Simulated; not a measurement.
# Ca4Si4Mg4, r2SCAN: a self-consistent calculation at fixed positions

Program: an electronic-structure code (development build), plane waves with its own PAW datasets. The cell is strained, with displaced atoms. It was generated, and needn't be a real material.

## Input

Lengths are in Å, energies in eV and positions fractional. Keys for the starting density, mixing and convergence are left out.

```yaml
crystal:
  lattice:
    - [7.550684, -0.000742, 0.001577]
    - [-0.00044, 4.47976, -0.000197]
    - [0.001757, -0.000371, 8.41803]
  atoms:
    - { symbol: Ca, position: [0.022297, 0.234157, 0.681266] }
    - { symbol: Ca, position: [0.463127, 0.752385, 0.157699] }
    - { symbol: Ca, position: [0.531547, 0.223547, 0.80133] }
    - { symbol: Ca, position: [0.997156, 0.726942, 0.329035] }
    - { symbol: Si, position: [0.284492, 0.287915, 0.40522] }
    - { symbol: Si, position: [0.234375, 0.745348, 0.880846] }
    - { symbol: Si, position: [0.742892, 0.227164, 0.105268] }
    - { symbol: Si, position: [0.722642, 0.710453, 0.582804] }
    - { symbol: Mg, position: [0.129738, 0.241049, 0.05536] }
    - { symbol: Mg, position: [0.353906, 0.788754, 0.542094] }
    - { symbol: Mg, position: [0.650061, 0.274731, 0.41932] }
    - { symbol: Mg, position: [0.877825, 0.701899, 0.932112] }
kpoints:
  mp_grid: { grid: [3, 4, 2], shift: [0.5, 0.5, 0.0] }
magnetization:
  spin_polarized: false
scf:
  occupations: { method: methfessel_paxton, width: 0.0168 }
  lower_state_search: "off"
hamiltonian:
  pseudopotentials: { kind: paw }
  xc: r2scan
basis:
  ecutwfc: 500
```

## Result

- Free energy: -17553.6165 eV per cell, -1462.8014 eV per atom (its zero depends on the PAW datasets)
- Energy extrapolated to zero smearing: -17553.6165 eV per cell
- Valence electrons: 96
- k-points at the start of the run: 12
- Spin: not polarised

Electrons near each atom are the smooth valence density's integral over a sphere (radii in Å: Ca 1.40, Si 1.40, Mg 1.40). The spheres may overlap, only waves up to 11 Å⁻¹ are summed, and the values aren't ionic charges.

| Atom | Electrons |
|---|---|
| Ca 1 | 8.41 |
| Ca 2 | 8.42 |
| Ca 3 | 8.39 |
| Ca 4 | 8.41 |
| Si 5 | 3.30 |
| Si 6 | 3.24 |
| Si 7 | 3.19 |
| Si 8 | 3.26 |
| Mg 9 | 8.90 |
| Mg 10 | 9.03 |
| Mg 11 | 9.04 |
| Mg 12 | 8.91 |

Long-wave Fourier components of the smooth valence density, as the integral over the cell of the density times exp(-iG·r), in electrons:

| h k l | d, Å | Re | Im |
|---|---|---|---|
| 0 0 1 | 8.418 | -0.79 | -0.13 |
| 1 0 0 | 7.551 | 1.12 | -1.44 |
| 1 0 1 | 5.622 | 7.51 | 1.27 |
| 1 0 -1 | 5.620 | 8.66 | -1.31 |
| 0 1 0 | 4.480 | -1.24 | -0.41 |
| 0 0 2 | 4.209 | 8.74 | 2.24 |
| 0 1 -1 | 3.955 | -8.49 | -2.28 |
| 0 1 1 | 3.954 | 6.82 | 2.16 |
| 1 -1 0 | 3.853 | -6.47 | -4.35 |
| 1 1 0 | 3.852 | 0.20 | -3.75 |
| 2 0 0 | 3.775 | 12.9 | -1.49 |
| 1 0 2 | 3.677 | -11.2 | -0.09 |
| 1 0 -2 | 3.676 | 12.8 | -4.13 |
| 1 -1 1 | 3.504 | 13.7 | 3.42 |

This state isn't known to be the ground state.
